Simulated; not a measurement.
# Si8Ag7HgSr4, a composed functional: a self-consistent calculation at fixed positions

Program: an electronic-structure code (development build), plane waves with its own PAW datasets. The cell is a crystal's, with a point defect. It was generated, and needn't be a real material.

## Input

Lengths are in Å, energies in eV and positions fractional. Keys for the starting density, mixing and convergence are left out.

```yaml
crystal:
  lattice:
    - [-2.182996, 2.183999, 5.22252]
    - [6.546346, 2.186089, 5.220543]
    - [2.185086, 6.550979, -5.221221]
  atoms:
    - { symbol: Si, position: [0.931752, 0.185255, 0.331521] }
    - { symbol: Si, position: [0.359412, 0.69424, 0.307989] }
    - { symbol: Si, position: [0.406925, 0.208454, 0.803668] }
    - { symbol: Si, position: [0.894567, 0.699434, 0.789751] }
    - { symbol: Si, position: [0.109626, 0.330904, 0.232268] }
    - { symbol: Si, position: [0.577418, 0.820515, 0.224518] }
    - { symbol: Si, position: [0.602766, 0.285668, 0.677999] }
    - { symbol: Si, position: [0.079563, 0.821582, 0.699918] }
    - { symbol: Ag, position: [0.026928, 0.084543, 0.634783] }
    - { symbol: Ag, position: [0.493272, 0.594121, 0.600352] }
    - { symbol: Ag, position: [0.508962, 0.129265, 0.116988] }
    - { symbol: Ag, position: [0.982439, 0.639578, 0.135556] }
    - { symbol: Ag, position: [0.034704, 0.390993, 0.903007] }
    - { symbol: Ag, position: [0.449267, 0.859717, 0.899674] }
    - { symbol: Hg, position: [0.496438, 0.385237, 0.375597] }
    - { symbol: Ag, position: [0.976566, 0.888687, 0.366018] }
    - { symbol: Sr, position: [0.012616, 0.983915, 0.999919] }
    - { symbol: Sr, position: [0.515285, 0.481399, 0.993408] }
    - { symbol: Sr, position: [0.474901, 0.9879, 0.521113] }
    - { symbol: Sr, position: [0.02626, 0.507837, 0.529894] }
kpoints:
  mp_grid: { grid: [4, 3, 3], shift: [0.5, 0.5, 0.5] }
magnetization:
  spin_polarized: false
scf:
  occupations: { method: fermi_dirac }
  lower_state_search: "off"
hamiltonian:
  pseudopotentials: { kind: paw }
  xc: { exchange: r2scan, correlation: pbesol }
basis:
  ecutwfc: 500
```

## Result

- Free energy: -86509.5599 eV per cell, -4325.4780 eV per atom (its zero depends on the PAW datasets)
- Energy extrapolated to zero smearing: -86509.4754 eV per cell
- Valence electrons: 225
- k-points at the start of the run: 18
- Spin: not polarised

Electrons near each atom are the smooth valence density's integral over a sphere (radii in Å: Si 1.40, Ag 1.40, Hg 1.40, Sr 1.40). The spheres may overlap, only waves up to 11 Å⁻¹ are summed, and the values aren't ionic charges.

| Atom | Electrons |
|---|---|
| Si 1 | 3.53 |
| Si 2 | 3.71 |
| Si 3 | 3.58 |
| Si 4 | 3.58 |
| Si 5 | 3.54 |
| Si 6 | 3.48 |
| Si 7 | 3.65 |
| Si 8 | 3.91 |
| Ag 9 | 18.37 |
| Ag 10 | 18.27 |
| Ag 11 | 18.13 |
| Ag 12 | 18.21 |
| Ag 13 | 18.13 |
| Ag 14 | 18.20 |
| Hg 15 | 18.90 |
| Ag 16 | 18.27 |
| Sr 17 | 8.10 |
| Sr 18 | 8.07 |
| Sr 19 | 8.13 |
| Sr 20 | 8.12 |

Long-wave Fourier components of the smooth valence density, as its integral over the cell times exp(-iG·r), in electrons:

| h k l | d, Å | Re | Im |
|---|---|---|---|
| 0 0 1 | 8.058 | 0.44 | -4.08 |
| 0 1 0 | 8.053 | -0.79 | 4.21 |
| 0 1 1 | 6.176 | 2.63 | 1.05 |
| 1 1 0 | 5.445 | 7.05 | 7.44 |
| 1 0 -1 | 5.444 | -7.44 | -2.94 |
| 1 0 0 | 5.315 | 0.06 | -10.6 |
| 0 1 -1 | 5.313 | 0.43 | -1.37 |
| 1 1 -1 | 5.222 | -93.6 | -6.23 |
| 1 1 1 | 4.030 | 4.59 | 0.47 |
| 0 0 2 | 4.029 | 21.6 | -2.43 |
| 1 -1 -1 | 4.028 | -6.74 | -1.60 |
| 0 2 0 | 4.027 | 26.5 | 6.37 |
| 1 0 -2 | 3.988 | -16.6 | -2.98 |
| 1 2 0 | 3.987 | 12.5 | -3.42 |

This state isn't known to be the ground state.
